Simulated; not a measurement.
# Co2MoB4N, PBE with spin-orbit coupling: a self-consistent calculation at fixed positions

Program: an electronic-structure code (development build), plane waves with its own PAW datasets. The cell is a crystal's, with a point defect. It was generated, and needn't be a real material.

## Input

Lengths are in Å, energies in eV and positions fractional. Keys for the starting density, mixing and convergence are left out.

```yaml
crystal:
  lattice:
    - [0.026735, -0.000694, 3.030746]
    - [3.068382, -0.123643, 0.027275]
    - [1.268438, 6.415757, -1.50318]
  atoms:
    - { symbol: Co, position: [0.220549, 0.819582, 0.345782], spin: 3, spin_axis: [0.18902, 0.95608, -0.22401] }
    - { symbol: Co, position: [0.724398, 0.151974, 0.614022], spin: 3, spin_axis: [0.18902, 0.95608, -0.22401] }
    - { symbol: Mo, position: [0.517364, 0.972688, 0.997615], spin: 2, spin_axis: [0.18902, 0.95608, -0.22401] }
    - { symbol: B, position: [0.299294, 0.628176, 0.738444] }
    - { symbol: B, position: [0.668948, 0.40766, 0.269326] }
    - { symbol: B, position: [0.922792, 0.586515, 0.853041] }
    - { symbol: B, position: [0.07925, 0.456134, 0.095071] }
    - { symbol: "N", position: [0.346036, 0.310937, 0.377844] }
kpoints:
  mp_grid: { grid: [6, 6, 3], shift: [0.5, 0.5, 0.0] }
magnetization:
  noncollinear: true
  spin_orbit: true
scf:
  occupations: { method: fermi_dirac }
hamiltonian:
  pseudopotentials: { kind: paw_fr }
  xc: pbe
basis:
  ecutwfc: 420
```

## Result

- Free energy: -16211.5318 eV per cell, -2026.4415 eV per atom (its zero depends on the PAW datasets)
- Energy extrapolated to zero smearing: -16211.4672 eV per cell
- Valence electrons: 65
- k-points at the start of the run: 108
- Spin: spinor wavefunctions, with every site's spin moment under 0.01 μB

Electrons near each atom are the smooth valence density's integral over a sphere (radii in Å: Co 1.39, Mo 1.40, B 1.15, N 1.02). The spheres may overlap, only waves up to 11 Å⁻¹ are summed, and the values aren't ionic charges.

| Atom | Electrons |
|---|---|
| Co 1 | 19.45 |
| Co 2 | 17.65 |
| Mo 3 | 13.52 |
| B 4 | 3.42 |
| B 5 | 4.20 |
| B 6 | 3.97 |
| B 7 | 3.79 |
| N 8 | 6.20 |

Long-wave Fourier components of the smooth valence density, as its integral over the cell times exp(-iG·r), in electrons:

| h k l | d, Å | Re | Im |
|---|---|---|---|
| 0 0 1 | 6.462 | -8.86 | -4.96 |
| 0 0 2 | 3.231 | 2.67 | 3.23 |
| 0 1 0 | 3.033 | 14.4 | 0.12 |
| 1 0 0 | 2.951 | -7.78 | -1.99 |
| 1 0 -1 | 2.950 | 14.4 | 1.68 |
| 0 1 1 | 2.927 | 9.73 | 6.22 |
| 0 1 -1 | 2.594 | -13.0 | 3.32 |
| 1 0 1 | 2.479 | -20.3 | -1.33 |
| 1 0 -2 | 2.478 | -28.8 | 3.91 |
| 0 1 2 | 2.407 | -10.2 | -7.28 |
| 1 1 0 | 2.173 | 10.6 | 6.62 |
| 0 0 3 | 2.154 | 21.6 | 4.11 |
| 1 -1 -1 | 2.135 | 13.2 | 3.07 |
| 1 1 -1 | 2.095 | -9.79 | -2.63 |

This state isn't known to be the ground state.
